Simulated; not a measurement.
# TmBi2PrO4, a composed functional: a self-consistent calculation at fixed positions

Program: an electronic-structure code (development build), plane waves with its own PAW datasets. The cell is a known structure type with other elements put in, at an estimated volume. It was generated, and needn't be a real material.

## Input

Lengths are in Å, energies in eV and positions fractional. Keys for the starting density, mixing and convergence are left out.

```yaml
crystal:
  lattice:
    - [3.865231, 0.0, 0.0]
    - [0.0, 3.865231, 0.0]
    - [0.0, 0.0, 9.166957]
  atoms:
    - { symbol: Tm, position: [0.0, 0.0, 0.0] }
    - { symbol: Bi, position: [0.5, 0.5, 0.7282] }
    - { symbol: Bi, position: [0.5, 0.5, 0.2718] }
    - { symbol: Pr, position: [0.0, 0.0, 0.5] }
    - { symbol: O, position: [0.5, 0.0, 0.853] }
    - { symbol: O, position: [0.0, 0.5, 0.853] }
    - { symbol: O, position: [0.5, 0.0, 0.147] }
    - { symbol: O, position: [0.0, 0.5, 0.147] }
kpoints:
  mp_grid: { grid: [5, 5, 2], shift: [0.5, 0.5, 0.0] }
magnetization:
  spin_polarized: false
scf:
  occupations: { method: fermi_dirac, width: 0.0665 }
hamiltonian:
  pseudopotentials: { kind: paw }
  xc: { exchange: r2scan, correlation: pbe }
basis:
  ecutwfc: 500
```

## Result

- Free energy: -46960.6629 eV per cell, -5870.0829 eV per atom (its zero depends on the PAW datasets)
- Energy extrapolated to zero smearing: -46960.5027 eV per cell
- Valence electrons: 90
- k-points at the start of the run: 26 (the crystal's symmetry wasn't imposed)
- Spin: not polarised

Electrons near each atom are the smooth valence density's integral over a sphere (radii in Å: Tm 1.40, Bi 1.40, Pr 1.40, O 0.95). The spheres may overlap, only waves up to 11 Å⁻¹ are summed, and the values aren't ionic charges.

| Atom | Electrons |
|---|---|
| Tm 1 | 20.92 |
| Bi 2 | 12.82 |
| Bi 3 | 12.82 |
| Pr 4 | 10.49 |
| O 5 | 5.71 |
| O 6 | 5.71 |
| O 7 | 5.71 |
| O 8 | 5.71 |

Long-wave Fourier components of the smooth valence density, as its integral over the cell times exp(-iG·r), in electrons:

| h k l | d, Å | Re | Im |
|---|---|---|---|
| 0 0 1 | 9.167 | 20.5 | 0.00 |
| 0 0 2 | 4.583 | 0.91 | 0.00 |
| 0 1 0 | 3.865 | 5.73 | 0.00 |
| 1 0 0 | 3.865 | 5.73 | 0.00 |
| 0 1 1 | 3.562 | 13.0 | 0.00 |
| 0 1 -1 | 3.562 | 13.0 | 0.00 |
| 1 0 1 | 3.562 | 13.0 | 0.00 |
| 1 0 -1 | 3.562 | 13.0 | 0.00 |
| 0 0 3 | 3.056 | -0.51 | 0.00 |
| 0 1 2 | 2.955 | 36.0 | 0.00 |
| 0 1 -2 | 2.955 | 36.0 | 0.00 |
| 1 0 2 | 2.955 | 36.0 | 0.00 |
| 1 0 -2 | 2.955 | 36.0 | 0.00 |
| 1 1 0 | 2.733 | 16.6 | 0.00 |

This state isn't known to be the ground state.
